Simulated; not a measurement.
# Sr2F2Bi2S4, r2SCAN: a self-consistent calculation at fixed positions

Program: an electronic-structure code (development build), plane waves with its own PAW datasets. The cell matches entry 4336114 of the Crystallography Open Database, at 1.031 times its volume per atom.

## Input

Lengths are in Å, energies in eV and positions fractional. Keys for the starting density, mixing and convergence are left out.

```yaml
crystal:
  lattice:
    - [4.120449, 0.0, 0.0]
    - [0.0, 4.120449, 0.0]
    - [0.0, 0.0, 13.954372]
  atoms:
    - { symbol: Sr, position: [0.25, 0.25, 0.1025] }
    - { symbol: Sr, position: [0.75, 0.75, 0.8975] }
    - { symbol: F, position: [0.75, 0.25, 0.0] }
    - { symbol: F, position: [0.25, 0.75, 0.0] }
    - { symbol: Bi, position: [0.25, 0.25, 0.6286] }
    - { symbol: Bi, position: [0.75, 0.75, 0.3714] }
    - { symbol: S, position: [0.25, 0.25, 0.379] }
    - { symbol: S, position: [0.75, 0.75, 0.621] }
    - { symbol: S, position: [0.25, 0.25, 0.811] }
    - { symbol: S, position: [0.75, 0.75, 0.189] }
kpoints:
  mp_grid: { grid: [5, 5, 2], shift: [0.0, 0.0, 0.5] }
magnetization:
  spin_polarized: false
scf:
  occupations: { method: fermi_dirac }
  lower_state_search: "off"
hamiltonian:
  pseudopotentials: { kind: paw }
  xc: r2scan
basis:
  ecutwfc: 500
```

## Result

- Free energy: -37189.1163 eV per cell, -3718.9116 eV per atom (its zero depends on the PAW datasets)
- Energy extrapolated to zero smearing: -37189.1161 eV per cell
- Valence electrons: 88
- k-points at the start of the run: 6
- Spin: not polarised

Electrons near each atom are the smooth valence density's integral over a sphere (radii in Å: Sr 1.40, F 0.96, Bi 1.40, S 1.32). The spheres may overlap, only waves up to 11 Å⁻¹ are summed, and the values aren't ionic charges.

| Atom | Electrons |
|---|---|
| Sr 1 | 8.00 |
| Sr 2 | 8.00 |
| F 3 | 6.75 |
| F 4 | 6.75 |
| Bi 5 | 12.59 |
| Bi 6 | 12.59 |
| S 7 | 5.22 |
| S 8 | 5.22 |
| S 9 | 5.33 |
| S 10 | 5.33 |

Long-wave Fourier components of the smooth valence density, as its integral over the cell times exp(-iG·r), in electrons:

| h k l | d, Å | Re | Im |
|---|---|---|---|
| 0 0 1 | 13.954 | 5.16 | 0.00 |
| 0 0 2 | 6.977 | 9.89 | 0.00 |
| 0 0 3 | 4.652 | 22.0 | 0.00 |
| 0 1 1 | 3.952 | 8.92 | 0.00 |
| 0 1 -1 | 3.952 | -8.92 | 0.00 |
| 1 0 1 | 3.952 | 8.92 | 0.00 |
| 1 0 -1 | 3.952 | -8.92 | 0.00 |
| 0 1 2 | 3.548 | -17.4 | 0.00 |
| 0 1 -2 | 3.548 | 17.4 | 0.00 |
| 1 0 2 | 3.548 | -17.4 | 0.00 |
| 1 0 -2 | 3.548 | 17.4 | 0.00 |
| 0 0 4 | 3.489 | -21.2 | 0.00 |
| 0 1 3 | 3.084 | -4.90 | 0.00 |
| 0 1 -3 | 3.084 | 4.90 | 0.00 |

This state isn't known to be the ground state.
